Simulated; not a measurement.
# Pb2Ti2O6, r2SCAN: a self-consistent calculation at fixed positions

Program: an electronic-structure code (development build), plane waves with its own PAW datasets. The cell matches entry 1011028 of the Crystallography Open Database, at 1.044 times its volume per atom. It carries a charge of -1 e.

## Input

Lengths are in Å, energies in eV and positions fractional. Keys for the starting density, mixing and convergence are left out.

```yaml
crystal:
  lattice:
    - [4.05724373, 4.27126334, 0.0]
    - [4.05724373, -4.27126334, 0.0]
    - [0.0, 0.0, 3.93045487]
  atoms:
    - { symbol: Pb, position: [0.0, 0.0, 0.0] }
    - { symbol: Pb, position: [0.5, 0.5, 0.0] }
    - { symbol: Ti, position: [0.0, 0.5, 0.5], spin: 1.0 }
    - { symbol: Ti, position: [0.5, 0.0, 0.5], spin: -1.0 }
    - { symbol: O, position: [0.0, 0.5, 0.0] }
    - { symbol: O, position: [0.5, 0.0, 0.0] }
    - { symbol: O, position: [0.25, 0.25, 0.5] }
    - { symbol: O, position: [0.75, 0.75, 0.5] }
    - { symbol: O, position: [0.25, 0.75, 0.5] }
    - { symbol: O, position: [0.75, 0.25, 0.5] }
kpoints:
  mp_grid: { grid: [3, 3, 5], shift: [0.5, 0.5, 0.0] }
magnetization:
  spin_polarized: true
scf:
  occupations: { method: methfessel_paxton, width: 0.0246 }
hamiltonian:
  pseudopotentials: { kind: paw }
  xc: r2scan
total_charge: -1
basis:
  ecutwfc: 500
```

## Result

- Free energy: -32259.2908 eV per cell, -3225.9291 eV per atom (its zero depends on the PAW datasets)
- Energy extrapolated to zero smearing: -32259.2907 eV per cell
- Valence electrons: 89
- k-points at the start of the run: 12
- Spin: collinear
- Total spin moment of the cell: about -0.8 μB

Electrons near each atom are the smooth valence density's integral over a sphere (radii in Å: Pb 1.40, Ti 1.40, O 0.95). The spheres may overlap, only waves up to 11 Å⁻¹ are summed, and the values aren't ionic charges. The spin moments are the program's own, from other spheres that don't overlap.

| Atom | Electrons | Spin moment, μB |
|---|---|---|
| Pb 1 | 11.75 | 0.00 |
| Pb 2 | 11.75 | 0.00 |
| Ti 3 | 11.51 | -0.31 |
| Ti 4 | 11.51 | -0.31 |
| O 5 | 5.74 | 0.03 |
| O 6 | 5.74 | 0.03 |
| O 7 | 5.66 | 0.01 |
| O 8 | 5.66 | 0.01 |
| O 9 | 5.70 | 0.01 |
| O 10 | 5.70 | 0.01 |

Long-wave Fourier components of the smooth valence density, as the integral over the cell of the density times exp(-iG·r), in electrons:

| h k l | d, Å | Re | Im |
|---|---|---|---|
| 1 -1 0 | 4.271 | -8.92 | 0.00 |
| 1 1 0 | 4.057 | -8.92 | 0.00 |
| 0 0 1 | 3.930 | -8.91 | 0.00 |
| 0 2 0 | 2.942 | 19.7 | 0.00 |
| 2 0 0 | 2.942 | 19.7 | 0.00 |
| 1 -1 1 | 2.892 | 19.4 | 0.00 |
| 1 -1 -1 | 2.892 | 19.4 | 0.00 |
| 1 1 1 | 2.823 | 18.9 | 0.00 |
| 1 1 -1 | 2.823 | 18.9 | 0.00 |
| 0 2 1 | 2.355 | 21.9 | 0.00 |
| 0 2 -1 | 2.355 | 21.9 | 0.00 |
| 2 0 1 | 2.355 | 21.9 | 0.00 |
| 2 0 -1 | 2.355 | 21.9 | 0.00 |
| 2 -2 0 | 2.136 | 40.0 | 0.00 |

This state isn't known to be the ground state.
